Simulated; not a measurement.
# CoRu, r2SCAN: a self-consistent calculation at fixed positions

Program: an electronic-structure code (development build), plane waves with its own PAW datasets. The cell is a known structure type with other elements put in, then strained and with its atoms displaced. It was generated, and needn't be a real material.

## Input

Lengths are in Å, energies in eV and positions fractional. Keys for the starting density, mixing and convergence are left out.

```yaml
crystal:
  lattice:
    - [2.97186, -0.012821, -0.029623]
    - [-0.012821, 2.978139, 0.050645]
    - [-0.029623, 0.050645, 3.099205]
  atoms:
    - { symbol: Co, position: [0.029124, 0.997442, 0.905002] }
    - { symbol: Ru, position: [0.570838, 0.533549, 0.589715] }
kpoints:
  mp_grid: { grid: [6, 6, 6], shift: [0.5, 0.5, 0.5] }
magnetization:
  spin_polarized: false
scf:
  occupations: { method: fermi_dirac }
  lower_state_search: "off"
hamiltonian:
  pseudopotentials: { kind: paw }
  xc: r2scan
basis:
  ecutwfc: 500
```

## Result

- Free energy: -11020.2762 eV per cell, -5510.1381 eV per atom (its zero depends on the PAW datasets)
- Energy extrapolated to zero smearing: -11020.2073 eV per cell
- Valence electrons: 33
- k-points at the start of the run: 108
- Spin: not polarised

Electrons near each atom are the smooth valence density's integral over a sphere (radii in Å: Co 1.39, Ru 1.40). The spheres may overlap, only waves up to 11 Å⁻¹ are summed, and the values aren't ionic charges.

| Atom | Electrons |
|---|---|
| Co 1 | 17.24 |
| Ru 2 | 15.32 |

Long-wave Fourier components of the smooth valence density, as its integral over the cell times exp(-iG·r), in electrons:

| h k l | d, Å | Re | Im |
|---|---|---|---|
| 0 0 1 | 3.098 | 2.22 | 12.6 |
| 0 1 0 | 2.977 | 3.21 | 2.21 |
| 1 0 0 | 2.971 | 3.73 | 1.84 |
| 0 1 1 | 2.183 | 13.1 | 1.31 |
| 1 0 -1 | 2.165 | 13.7 | -6.40 |
| 1 0 1 | 2.124 | 12.5 | -1.29 |
| 1 -1 0 | 2.112 | 15.9 | -3.43 |
| 0 1 -1 | 2.112 | 14.2 | -3.33 |
| 1 1 0 | 2.095 | 14.7 | -5.42 |
| 1 -1 -1 | 1.776 | 1.60 | -7.60 |
| 1 1 1 | 1.743 | 6.08 | 7.68 |
| 1 1 -1 | 1.727 | 1.66 | -5.33 |
| 1 -1 1 | 1.715 | 4.59 | 6.27 |
| 0 0 2 | 1.549 | 4.04 | 3.83 |

This state isn't known to be the ground state.
